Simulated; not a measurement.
# Os2As4, PBE0: a self-consistent calculation at fixed positions

Program: an electronic-structure code (development build), plane waves with its own PAW datasets. The cell is a known structure type with other elements put in, then strained and with its atoms displaced. It was generated, and needn't be a real material.

## Input

Lengths are in Å, energies in eV and positions fractional. Keys for the starting density, mixing and convergence are left out.

```yaml
crystal:
  lattice:
    - [5.130577, -0.111051, 0.048677]
    - [-0.128292, 6.060419, 0.120971]
    - [0.027804, 0.059811, 3.071057]
  atoms:
    - { symbol: Os, position: [0.994574, 0.98926, 0.93453] }
    - { symbol: Os, position: [0.501812, 0.478211, 0.434355] }
    - { symbol: As, position: [0.169427, 0.381417, 0.93529] }
    - { symbol: As, position: [0.844752, 0.64565, 0.981128] }
    - { symbol: As, position: [0.634648, 0.14138, 0.477047] }
    - { symbol: As, position: [0.352863, 0.888884, 0.498457] }
kpoints:
  mp_grid: { grid: [3, 2, 4], shift: [0, 0, 0] }
magnetization:
  spin_polarized: false
scf:
  occupations: { method: gaussian, width: 0.1944 }
hamiltonian:
  pseudopotentials: { kind: paw }
  xc: pbe0
basis:
  ecutwfc: 420
```

## Result

The hybrid ran on the mesh above. Its free energy and density were then corrected to a 4×3×6 mesh, by adding the change that a PBE run showed between the two meshes.

- Free energy: -42194.6243 eV per cell, -7032.4374 eV per atom (its zero depends on the PAW datasets)
- Valence electrons: 92
- k-points at the start of the run: 14
- Spin: not polarised

Electrons near each atom are the smooth valence density's integral over a sphere (radii in Å: Os 1.40, As 1.40). The spheres may overlap, only waves up to 11 Å⁻¹ are summed, and the values aren't ionic charges.

| Atom | Electrons |
|---|---|
| Os 1 | 15.28 |
| Os 2 | 15.46 |
| As 3 | 14.67 |
| As 4 | 14.73 |
| As 5 | 14.97 |
| As 6 | 14.71 |

Long-wave Fourier components of the smooth valence density, as the integral over the cell of the density times exp(-iG·r), in electrons:

| h k l | d, Å | Re | Im |
|---|---|---|---|
| 0 1 0 | 6.053 | 0.77 | -1.22 |
| 1 0 0 | 5.126 | -2.78 | -0.67 |
| 1 -1 0 | 3.998 | 6.26 | -4.95 |
| 1 1 0 | 3.831 | 2.33 | 5.34 |
| 0 0 1 | 3.069 | -0.82 | 3.66 |
| 0 2 0 | 3.026 | 15.7 | 4.24 |
| 0 1 1 | 2.782 | -10.2 | 6.72 |
| 0 1 -1 | 2.694 | -10.1 | 2.06 |
| 1 -2 0 | 2.657 | -29.6 | -3.83 |
| 1 0 1 | 2.656 | 38.7 | 10.6 |
| 1 0 -1 | 2.610 | 31.8 | -8.72 |
| 2 0 0 | 2.563 | 3.39 | 0.78 |
| 1 2 0 | 2.558 | 27.8 | -5.84 |
| 1 -1 -1 | 2.447 | 24.3 | 0.16 |

This state isn't known to be the ground state.
